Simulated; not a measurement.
# Si2As2Ta2, BLYP: a self-consistent calculation at fixed positions

Program: an electronic-structure code (development build), plane waves with its own PAW datasets. The cell matches entry 9008349 of the Crystallography Open Database, at 0.995 times its volume per atom.

## Input

Lengths are in Å, energies in eV and positions fractional. Keys for the starting density, mixing and convergence are left out.

```yaml
crystal:
  lattice:
    - [3.492701, 0.0, 0.0]
    - [0.0, 3.492701, 0.0]
    - [0.0, 0.0, 7.842855]
  atoms:
    - { symbol: Si, position: [0.0, 0.0, 0.0] }
    - { symbol: Si, position: [0.5, 0.5, 0.0] }
    - { symbol: As, position: [0.5, 0.0, 0.609] }
    - { symbol: As, position: [0.0, 0.5, 0.391] }
    - { symbol: Ta, position: [0.5, 0.0, 0.256] }
    - { symbol: Ta, position: [0.0, 0.5, 0.744] }
kpoints:
  mp_grid: { grid: [5, 5, 3], shift: [0.0, 0.0, 0.0] }
magnetization:
  spin_polarized: false
scf:
  occupations: { method: fermi_dirac, width: 0.0322 }
  lower_state_search: "off"
hamiltonian:
  pseudopotentials: { kind: paw }
  xc: blyp
basis:
  ecutwfc: 420
```

## Result

- Free energy: -30926.1945 eV per cell, -5154.3658 eV per atom (its zero depends on the PAW datasets)
- Energy extrapolated to zero smearing: -30926.1923 eV per cell
- Valence electrons: 64
- k-points at the start of the run: 12
- Spin: not polarised

Electrons near each atom are the smooth valence density's integral over a sphere (radii in Å: Si 1.40, As 1.40, Ta 1.40). The spheres may overlap, only waves up to 11 Å⁻¹ are summed, and the values aren't ionic charges.

| Atom | Electrons |
|---|---|
| Si 1 | 3.87 |
| Si 2 | 3.87 |
| As 3 | 14.37 |
| As 4 | 14.37 |
| Ta 5 | 11.38 |
| Ta 6 | 11.38 |

Long-wave Fourier components of the smooth valence density, as its integral over the cell times exp(-iG·r), in electrons:

| h k l | d, Å | Re | Im |
|---|---|---|---|
| 0 0 1 | 7.843 | -15.9 | 0.00 |
| 0 0 2 | 3.921 | -8.48 | 0.00 |
| 0 1 1 | 3.191 | 0.00 | -0.88 |
| 0 1 -1 | 3.191 | 0.00 | 0.88 |
| 1 0 1 | 3.191 | 0.00 | 0.88 |
| 1 0 -1 | 3.191 | 0.00 | -0.88 |
| 0 0 3 | 2.614 | 11.1 | 0.00 |
| 0 1 2 | 2.608 | 0.00 | -17.2 |
| 0 1 -2 | 2.608 | 0.00 | 17.2 |
| 1 0 2 | 2.608 | 0.00 | 17.2 |
| 1 0 -2 | 2.608 | 0.00 | -17.2 |
| 1 1 0 | 2.470 | -26.5 | 0.00 |
| 1 -1 0 | 2.470 | -26.5 | 0.00 |
| 1 1 1 | 2.356 | 14.2 | 0.00 |

This state isn't known to be the ground state.
